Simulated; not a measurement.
# Ti2P2, r2SCAN +U: a self-consistent calculation at fixed positions

Program: an electronic-structure code (development build), plane waves with its own PAW datasets. The cell is a known structure type with other elements put in, at an estimated volume. It was generated, and needn't be a real material.

## Input

Lengths are in Å, energies in eV and positions fractional. Keys for the starting density, mixing and convergence are left out.

```yaml
crystal:
  lattice:
    - [5.16115149, 2.58057574, 2.58057574]
    - [2.58057574, 5.16115149, 2.58057574]
    - [2.58057574, 2.58057574, 5.16115149]
  symmetry: { detect: false, time_reversal: true }
  atoms:
    - { symbol: Ti, position: [0.0, 0.0, 0.0], spin: 1.0 }
    - { symbol: Ti, position: [0.5, 0.5, 0.5], spin: -1.0 }
    - { symbol: P, position: [0.25, 0.25, 0.25] }
    - { symbol: P, position: [0.75, 0.75, 0.75] }
kpoints:
  mp_grid: { grid: [6, 6, 6], shift: [0.0, 0.0, 0.0] }
magnetization:
  spin_polarized: true
scf:
  occupations: { method: gaussian, width: 0.0114 }
hamiltonian:
  pseudopotentials: { kind: paw }
  xc: r2scan
  hubbard:
    projectors: all-electron-ortho-atomic
    sites: [{ species: Ti, l: d, u_eff: 3.12 }]
basis:
  ecutwfc: 500
```

## Result

- Free energy: -6526.4861 eV per cell, -1631.6215 eV per atom (its zero depends on the PAW datasets)
- Energy extrapolated to zero smearing: -6526.4861 eV per cell
- Valence electrons: 34
- k-points at the start of the run: 112
- Spin: collinear
- Total spin moment of the cell: about 0.0 μB

Electrons near each atom are the smooth valence density's integral over a sphere (radii in Å: Ti 1.40, P 1.39). The spheres may overlap, only waves up to 11 Å⁻¹ are summed, and the values aren't ionic charges. The spin moments are the program's own, from other spheres that don't overlap.

| Atom | Electrons | Spin moment, μB |
|---|---|---|
| Ti 1 | 10.78 | 0.92 |
| Ti 2 | 10.78 | -0.88 |
| P 3 | 4.81 | 0.00 |
| P 4 | 4.81 | 0.00 |

Long-wave Fourier components of the smooth valence density, as the integral over the cell of the density times exp(-iG·r), in electrons:

| h k l | d, Å | Re | Im |
|---|---|---|---|
| 0 0 1 | 3.112 | -0.06 | 0.00 |
| 1 0 0 | 3.112 | -0.06 | 0.00 |
| 0 1 0 | 3.112 | -0.05 | 0.00 |
| 1 1 0 | 2.980 | 10.7 | 0.00 |
| 0 1 1 | 2.980 | 10.7 | 0.00 |
| 1 0 1 | 2.980 | 10.8 | 0.00 |
| 2 2 2 | 2.980 | 10.7 | 0.00 |
| 2 1 1 | 2.581 | 15.2 | 0.00 |
| 1 1 2 | 2.581 | 15.2 | 0.00 |
| 1 2 1 | 2.581 | 15.1 | 0.00 |
| 2 1 2 | 2.368 | 0.18 | 0.00 |
| 2 2 1 | 2.368 | 0.02 | 0.00 |
| 1 2 2 | 2.368 | 0.02 | 0.00 |
| 3 2 2 | 1.986 | 0.16 | 0.00 |

This state isn't known to be the ground state.
